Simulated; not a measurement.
# O6TaYBa2, r2SCAN: a self-consistent calculation at fixed positions

Program: an electronic-structure code (development build), plane waves with its own PAW datasets. The cell matches entry 7117504 of the Crystallography Open Database, at 1.025 times its volume per atom.

## Input

Lengths are in Å, energies in eV and positions fractional. Keys for the starting density, mixing and convergence are left out.

```yaml
crystal:
  lattice:
    - [0.0, 5.934304, 0.0]
    - [5.934304, 0.0, 0.0]
    - [2.967152, 2.967152, -4.208595]
  atoms:
    - { symbol: O, position: [0.278, 0.242, 0.0] }
    - { symbol: O, position: [0.242, 0.722, 0.0] }
    - { symbol: O, position: [0.722, 0.758, 0.0] }
    - { symbol: O, position: [0.758, 0.278, 0.0] }
    - { symbol: Ta, position: [0.5, 0.5, 0.0] }
    - { symbol: O, position: [0.269, 0.269, 0.462] }
    - { symbol: O, position: [0.731, 0.731, 0.538] }
    - { symbol: "Y", position: [0.0, 0.0, 0.0] }
    - { symbol: Ba, position: [0.75, 0.25, 0.5] }
    - { symbol: Ba, position: [0.25, 0.75, 0.5] }
kpoints:
  mp_grid: { grid: [4, 4, 4], shift: [0.0, 0.0, 0.5] }
magnetization:
  spin_polarized: false
scf:
  occupations: { method: fermi_dirac, width: 0.0157 }
  lower_state_search: "off"
hamiltonian:
  pseudopotentials: { kind: paw }
  xc: r2scan
basis:
  ecutwfc: 500
```

## Result

- Free energy: -29163.5373 eV per cell, -2916.3537 eV per atom (its zero depends on the PAW datasets)
- Energy extrapolated to zero smearing: -29163.5373 eV per cell
- Valence electrons: 80
- k-points at the start of the run: 12
- Spin: not polarised

Electrons near each atom are the smooth valence density's integral over a sphere (radii in Å: O 0.95, Ta 1.40, Y 1.40, Ba 1.40). The spheres may overlap, only waves up to 11 Å⁻¹ are summed, and the values aren't ionic charges.

| Atom | Electrons |
|---|---|
| O 1 | 5.77 |
| O 2 | 5.77 |
| O 3 | 5.77 |
| O 4 | 5.77 |
| Ta 5 | 11.87 |
| O 6 | 5.79 |
| O 7 | 5.79 |
| Y 8 | 9.22 |
| Ba 9 | 7.36 |
| Ba 10 | 7.36 |

Long-wave Fourier components of the smooth valence density, as its integral over the cell times exp(-iG·r), in electrons:

| h k l | d, Å | Re | Im |
|---|---|---|---|
| 0 1 0 | 4.850 | -4.29 | 0.00 |
| 0 1 1 | 4.850 | -4.29 | 0.00 |
| 1 0 0 | 4.850 | -4.29 | 0.00 |
| 1 0 1 | 4.850 | -4.29 | 0.00 |
| 0 0 1 | 4.209 | 15.8 | 0.00 |
| 1 1 1 | 4.196 | 15.3 | 0.00 |
| 1 -1 0 | 4.196 | 15.3 | 0.00 |
| 1 1 0 | 2.971 | 9.26 | 0.00 |
| 1 1 2 | 2.971 | 9.26 | 0.00 |
| 1 -1 1 | 2.971 | 9.26 | 0.00 |
| 1 -1 -1 | 2.971 | 9.26 | 0.00 |
| 0 2 1 | 2.967 | 9.74 | 0.00 |
| 2 0 1 | 2.967 | 9.74 | 0.00 |
| 0 1 2 | 2.537 | 0.97 | 0.00 |

This state isn't known to be the ground state.
